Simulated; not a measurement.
# O3LaMn, HSE06: a self-consistent calculation at fixed positions

Program: an electronic-structure code (development build), plane waves with its own PAW datasets. The cell is a known structure type with other elements put in, then strained and with its atoms displaced. It was generated, and needn't be a real material.

## Input

Lengths are in Å, energies in eV and positions fractional. Keys for the starting density, mixing and convergence are left out.

```yaml
crystal:
  lattice:
    - [3.825158, -0.021846, 0.00742]
    - [-0.021846, 3.812629, 0.001439]
    - [0.00742, 0.001439, 3.827663]
  atoms:
    - { symbol: O, position: [0.481964, 0.50226, 0.986497] }
    - { symbol: O, position: [0.008023, 0.460416, 0.5145] }
    - { symbol: O, position: [0.508331, 0.003519, 0.488239] }
    - { symbol: La, position: [0.969984, 0.992644, 0.994394] }
    - { symbol: Mn, position: [0.5181, 0.498537, 0.467976], spin: 4.5 }
kpoints:
  mp_grid: { grid: [3, 3, 3], shift: [0, 0, 0] }
magnetization:
  spin_polarized: true
scf:
  occupations: { method: cold, width: 0.0418 }
hamiltonian:
  pseudopotentials: { kind: paw }
  xc: hse06
basis:
  ecutwfc: 420
```

## Result

The hybrid ran on the mesh above. Its free energy and density were then corrected to a 5×5×5 mesh, by adding the change that a PBE run showed between the two meshes.

- Free energy: -11859.6791 eV per cell, -2371.9358 eV per atom (its zero depends on the PAW datasets)
- Valence electrons: 44
- k-points at the start of the run: 14
- Spin: collinear
- Total spin moment of the cell: about 3.9 μB

Electrons near each atom are the smooth valence density's integral over a sphere (radii in Å: O 0.95, La 1.40, Mn 1.40). The spheres may overlap, only waves up to 11 Å⁻¹ are summed, and the values aren't ionic charges. The spin moments are the program's own, from other spheres that don't overlap.

| Atom | Electrons | Spin moment, μB |
|---|---|---|
| O 1 | 5.81 | 0.01 |
| O 2 | 5.80 | 0.01 |
| O 3 | 5.81 | 0.01 |
| La 4 | 8.11 | 0.00 |
| Mn 5 | 15.86 | 3.29 |

Long-wave Fourier components of the smooth valence density, as its integral over the cell times exp(-iG·r), in electrons:

| h k l | d, Å | Re | Im |
|---|---|---|---|
| 0 0 1 | 3.828 | -10.9 | -1.60 |
| 1 0 0 | 3.825 | -11.1 | 1.82 |
| 0 1 0 | 3.812 | -11.0 | -1.15 |
| 1 -1 0 | 2.716 | 8.76 | 1.22 |
| 1 0 1 | 2.711 | 8.70 | 1.44 |
| 0 1 1 | 2.702 | 8.39 | 2.43 |
| 1 0 -1 | 2.700 | 8.11 | -3.32 |
| 0 1 -1 | 2.700 | 8.26 | 0.43 |
| 1 1 0 | 2.685 | 8.53 | -0.36 |
| 1 -1 1 | 2.217 | 3.88 | -0.74 |
| 1 -1 -1 | 2.213 | 4.53 | 1.92 |
| 1 1 1 | 2.201 | 4.03 | 0.73 |
| 1 1 -1 | 2.195 | 4.27 | 3.40 |
| 0 0 2 | 1.914 | 16.2 | 3.27 |

This state isn't known to be the ground state.
